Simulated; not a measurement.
# La2N2Al2, PBE: a self-consistent calculation at fixed positions

Program: an electronic-structure code (development build), plane waves with its own PAW datasets. The cell is a known structure type with other elements put in, then strained and with its atoms displaced. It was generated, and needn't be a real material.

## Input

Lengths are in Å, energies in eV and positions fractional. Keys for the starting density, mixing and convergence are left out.

```yaml
crystal:
  lattice:
    - [0.121843, 4.115297, 0.094684]
    - [4.187835, 0.121843, -0.25115]
    - [2.584273, 1.956672, -6.655189]
  atoms:
    - { symbol: La, position: [0.993674, 0.97613, 0.004592] }
    - { symbol: La, position: [0.764484, 0.256155, 0.498974] }
    - { symbol: "N", position: [0.422602, 0.411648, 0.166473] }
    - { symbol: "N", position: [0.162571, 0.669262, 0.674755] }
    - { symbol: Al, position: [0.578448, 0.578615, 0.843316] }
    - { symbol: Al, position: [0.33176, 0.845538, 0.332448] }
kpoints:
  mp_grid: { grid: [5, 5, 3], shift: [0.0, 0.0, 0.5] }
magnetization:
  spin_polarized: false
scf:
  occupations: { method: fermi_dirac }
  lower_state_search: "off"
hamiltonian:
  pseudopotentials: { kind: paw }
  xc: pbe
basis:
  ecutwfc: 420
```

## Result

- Free energy: -14344.2854 eV per cell, -2390.7142 eV per atom (its zero depends on the PAW datasets)
- Energy extrapolated to zero smearing: -14344.2384 eV per cell
- Valence electrons: 38
- k-points at the start of the run: 38
- Spin: not polarised

Electrons near each atom are the smooth valence density's integral over a sphere (radii in Å: La 1.40, N 1.02, Al 1.40). The spheres may overlap, only waves up to 11 Å⁻¹ are summed, and the values aren't ionic charges.

| Atom | Electrons |
|---|---|
| La 1 | 8.29 |
| La 2 | 8.28 |
| N 3 | 4.61 |
| N 4 | 4.56 |
| Al 5 | 2.22 |
| Al 6 | 2.21 |

Long-wave Fourier components of the smooth valence density, as its integral over the cell times exp(-iG·r), in electrons:

| h k l | d, Å | Re | Im |
|---|---|---|---|
| 0 0 1 | 6.533 | 0.33 | -0.28 |
| 0 1 1 | 4.114 | 0.00 | 3.63 |
| 1 0 0 | 3.978 | 3.31 | 0.47 |
| 1 0 1 | 3.859 | 2.31 | 0.18 |
| 0 1 0 | 3.823 | -0.12 | -1.90 |
| 0 0 2 | 3.266 | 4.39 | -4.89 |
| 0 1 2 | 3.218 | 7.01 | -1.45 |
| 1 0 -1 | 3.070 | 0.54 | -6.98 |
| 1 1 1 | 3.018 | -0.01 | 1.26 |
| 1 0 2 | 2.911 | 1.14 | 6.80 |
| 0 1 -1 | 2.833 | 6.55 | 1.30 |
| 1 -1 0 | 2.833 | -0.01 | -0.58 |
| 1 1 2 | 2.797 | 10.3 | -5.20 |
| 1 -1 -1 | 2.724 | 9.99 | 4.61 |

This state isn't known to be the ground state.
